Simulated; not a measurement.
# SnTiCo2, r2SCAN: a self-consistent calculation at fixed positions

Program: an electronic-structure code (development build), plane waves with its own PAW datasets. The cell matches entry 1524614 of the Crystallography Open Database, at 0.988 times its volume per atom.

## Input

Lengths are in Å, energies in eV and positions fractional. Keys for the starting density, mixing and convergence are left out.

```yaml
crystal:
  lattice:
    - [0.0, 3.017441, 3.017441]
    - [3.017441, 0.0, 3.017441]
    - [3.017441, 3.017441, 0.0]
  atoms:
    - { symbol: Sn, position: [0.0, 0.0, 0.0] }
    - { symbol: Ti, position: [0.5, 0.5, 0.5] }
    - { symbol: Co, position: [0.25, 0.25, 0.25] }
    - { symbol: Co, position: [0.75, 0.75, 0.75] }
kpoints:
  mp_grid: { grid: [5, 5, 5], shift: [0.0, 0.0, 0.0] }
magnetization:
  spin_polarized: false
scf:
  occupations: { method: fermi_dirac }
  lower_state_search: "off"
hamiltonian:
  pseudopotentials: { kind: paw }
  xc: r2scan
basis:
  ecutwfc: 500
```

## Result

- Free energy: -18806.9603 eV per cell, -4701.7401 eV per atom (its zero depends on the PAW datasets)
- Energy extrapolated to zero smearing: -18806.8760 eV per cell
- Valence electrons: 60
- k-points at the start of the run: 10
- Spin: not polarised

Electrons near each atom are the smooth valence density's integral over a sphere (radii in Å: Sn 1.40, Ti 1.40, Co 1.39). The spheres may overlap, only waves up to 11 Å⁻¹ are summed, and the values aren't ionic charges.

| Atom | Electrons |
|---|---|
| Sn 1 | 12.71 |
| Ti 2 | 11.11 |
| Co 3 | 16.94 |
| Co 4 | 16.94 |

Long-wave Fourier components of the smooth valence density, as its integral over the cell times exp(-iG·r), in electrons:

| h k l | d, Å | Re | Im |
|---|---|---|---|
| 1 1 1 | 3.484 | 1.07 | 0.00 |
| 0 0 1 | 3.484 | 1.07 | 0.00 |
| 0 1 0 | 3.484 | 1.07 | 0.00 |
| 1 0 0 | 3.484 | 1.07 | 0.00 |
| 0 1 1 | 3.017 | -9.92 | 0.00 |
| 1 0 1 | 3.017 | -9.92 | 0.00 |
| 1 1 0 | 3.017 | -9.92 | 0.00 |
| 0 1 -1 | 2.134 | 31.0 | 0.00 |
| 1 0 -1 | 2.134 | 31.0 | 0.00 |
| 1 1 2 | 2.134 | 31.0 | 0.00 |
| 1 2 1 | 2.134 | 31.0 | 0.00 |
| 1 -1 0 | 2.134 | 31.0 | 0.00 |
| 2 1 1 | 2.134 | 31.0 | 0.00 |
| 0 2 1 | 1.820 | 0.38 | 0.00 |

This state isn't known to be the ground state.
